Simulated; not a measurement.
# InBr2O2H4, a composed functional: a self-consistent calculation at fixed positions

Program: an electronic-structure code (development build), plane waves with its own PAW datasets. The cell is a known structure type with other elements put in, then strained and with its atoms displaced. It was generated, and needn't be a real material.

## Input

Lengths are in Å, energies in eV and positions fractional. Keys for the starting density, mixing and convergence are left out.

```yaml
crystal:
  lattice:
    - [3.989972, 4.739964, -0.004499]
    - [3.932994, -4.691992, -0.080601]
    - [0.636898, -0.027952, -3.932506]
  atoms:
    - { symbol: In, position: [0.985237, 0.002911, 0.003692] }
    - { symbol: Br, position: [0.234429, 0.238014, 0.44228] }
    - { symbol: Br, position: [0.75291, 0.750117, 0.579852] }
    - { symbol: O, position: [0.234404, 0.765857, 0.025485] }
    - { symbol: O, position: [0.736934, 0.219463, 0.995438] }
    - { symbol: H, position: [0.407005, 0.793804, 0.897256] }
    - { symbol: H, position: [0.217662, 0.601748, 0.088397] }
    - { symbol: H, position: [0.591188, 0.207404, 0.085885] }
    - { symbol: H, position: [0.785886, 0.42072, 0.914504] }
kpoints:
  mp_grid: { grid: [3, 3, 5], shift: [0.5, 0.5, 0.5] }
magnetization:
  spin_polarized: false
scf:
  occupations: { method: fermi_dirac }
  lower_state_search: "off"
hamiltonian:
  pseudopotentials: { kind: paw }
  xc: { exchange: b88, correlation: lda }
basis:
  ecutwfc: 420
```

## Result

- Free energy: -12562.3788 eV per cell, -1395.8199 eV per atom (its zero depends on the PAW datasets)
- Energy extrapolated to zero smearing: -12562.3416 eV per cell
- Valence electrons: 43
- k-points at the start of the run: 23
- Spin: not polarised

Electrons near each atom are the smooth valence density's integral over a sphere (radii in Å: In 1.40, Br 1.40, O 0.95, H 0.66). The spheres may overlap, only waves up to 11 Å⁻¹ are summed, and the values aren't ionic charges.

| Atom | Electrons |
|---|---|
| In 1 | 11.45 |
| Br 2 | 6.14 |
| Br 3 | 6.13 |
| O 4 | 5.88 |
| O 5 | 5.90 |
| H 6 | 0.75 |
| H 7 | 0.99 |
| H 8 | 1.17 |
| H 9 | 0.62 |

Long-wave Fourier components of the smooth valence density, as its integral over the cell times exp(-iG·r), in electrons:

| h k l | d, Å | Re | Im |
|---|---|---|---|
| 1 0 0 | 6.057 | 10.7 | 1.02 |
| 0 1 0 | 5.971 | 12.1 | -0.02 |
| 1 -1 0 | 4.715 | 7.07 | 0.58 |
| 0 0 1 | 3.925 | 13.6 | -0.30 |
| 1 1 0 | 3.903 | 11.7 | 1.37 |
| 0 1 1 | 3.515 | 6.59 | -0.26 |
| 1 0 1 | 3.494 | 3.29 | 0.67 |
| 1 0 -1 | 3.125 | 10.6 | 1.37 |
| 0 1 -1 | 3.086 | 10.3 | 0.40 |
| 1 -1 -1 | 3.041 | -7.83 | -0.39 |
| 1 1 1 | 3.039 | 23.0 | 1.02 |
| 2 0 0 | 3.029 | -7.90 | -0.69 |
| 1 -1 1 | 2.993 | -7.77 | 1.13 |
| 0 2 0 | 2.986 | -7.32 | -1.55 |

This state isn't known to be the ground state.
